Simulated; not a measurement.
# Mg4Sn4Sr4, r2SCAN: a self-consistent calculation at fixed positions

Program: an electronic-structure code (development build), plane waves with its own PAW datasets. The cell is a known structure type with other elements put in, at an estimated volume, with no exact symmetry. It was generated, and needn't be a real material.

## Input

Lengths are in Å, energies in eV and positions fractional. Keys for the starting density, mixing and convergence are left out.

```yaml
crystal:
  lattice:
    - [8.25694543, 0.02057109, 0.01797071]
    - [0.01237284, 4.8180727, 0.04975373]
    - [0.01922278, 0.08848496, 8.85409252]
  atoms:
    - { symbol: Mg, position: [0.660761, 0.296924, 0.079379] }
    - { symbol: Mg, position: [0.839778, 0.660184, 0.533535] }
    - { symbol: Mg, position: [0.097878, 0.281671, 0.416842] }
    - { symbol: Mg, position: [0.358322, 0.722024, 0.954475] }
    - { symbol: Sn, position: [0.28724, 0.20837, 0.099632] }
    - { symbol: Sn, position: [0.22444, 0.805927, 0.584027] }
    - { symbol: Sn, position: [0.744304, 0.254423, 0.420789] }
    - { symbol: Sn, position: [0.675037, 0.781347, 0.941143] }
    - { symbol: Sr, position: [0.491389, 0.196551, 0.711025] }
    - { symbol: Sr, position: [0.954395, 0.698929, 0.198087] }
    - { symbol: Sr, position: [0.981803, 0.235959, 0.845858] }
    - { symbol: Sr, position: [0.509895, 0.696664, 0.298548] }
kpoints:
  mp_grid: { grid: [2, 4, 2], shift: [0.0, 0.5, 0.5] }
magnetization:
  spin_polarized: false
scf:
  occupations: { method: fermi_dirac }
  lower_state_search: "off"
hamiltonian:
  pseudopotentials: { kind: paw }
  xc: r2scan
basis:
  ecutwfc: 500
```

## Result

- Free energy: -46085.0349 eV per cell, -3840.4196 eV per atom (its zero depends on the PAW datasets)
- Energy extrapolated to zero smearing: -46085.0135 eV per cell
- Valence electrons: 136
- k-points at the start of the run: 8
- Spin: not polarised

Electrons near each atom are the smooth valence density's integral over a sphere (radii in Å: Mg 1.40, Sn 1.40, Sr 1.40). The spheres may overlap, only waves up to 11 Å⁻¹ are summed, and the values aren't ionic charges.

| Atom | Electrons |
|---|---|
| Mg 1 | 9.05 |
| Mg 2 | 9.07 |
| Mg 3 | 8.88 |
| Mg 4 | 9.02 |
| Sn 5 | 12.37 |
| Sn 6 | 12.28 |
| Sn 7 | 12.54 |
| Sn 8 | 12.52 |
| Sr 9 | 8.04 |
| Sr 10 | 8.07 |
| Sr 11 | 7.98 |
| Sr 12 | 8.08 |

Long-wave Fourier components of the smooth valence density, as the integral over the cell of the density times exp(-iG·r), in electrons:

| h k l | d, Å | Re | Im |
|---|---|---|---|
| 0 0 1 | 8.853 | 2.96 | -8.16 |
| 1 0 0 | 8.257 | -5.92 | 5.67 |
| 1 0 1 | 6.051 | -13.4 | -3.42 |
| 1 0 -1 | 6.025 | -22.8 | 0.42 |
| 0 1 0 | 4.817 | -3.08 | -1.69 |
| 0 0 2 | 4.426 | 26.7 | 0.83 |
| 0 1 1 | 4.268 | -5.23 | 9.42 |
| 0 1 -1 | 4.196 | 11.8 | -6.98 |
| 1 1 0 | 4.170 | -1.96 | -13.6 |
| 1 -1 0 | 4.152 | -5.64 | -4.43 |
| 2 0 0 | 4.128 | -17.8 | -2.74 |
| 1 0 2 | 3.908 | -16.2 | 8.37 |
| 1 0 -2 | 3.894 | 17.4 | 1.23 |
| 1 1 1 | 3.801 | -8.81 | 2.82 |

This state isn't known to be the ground state.
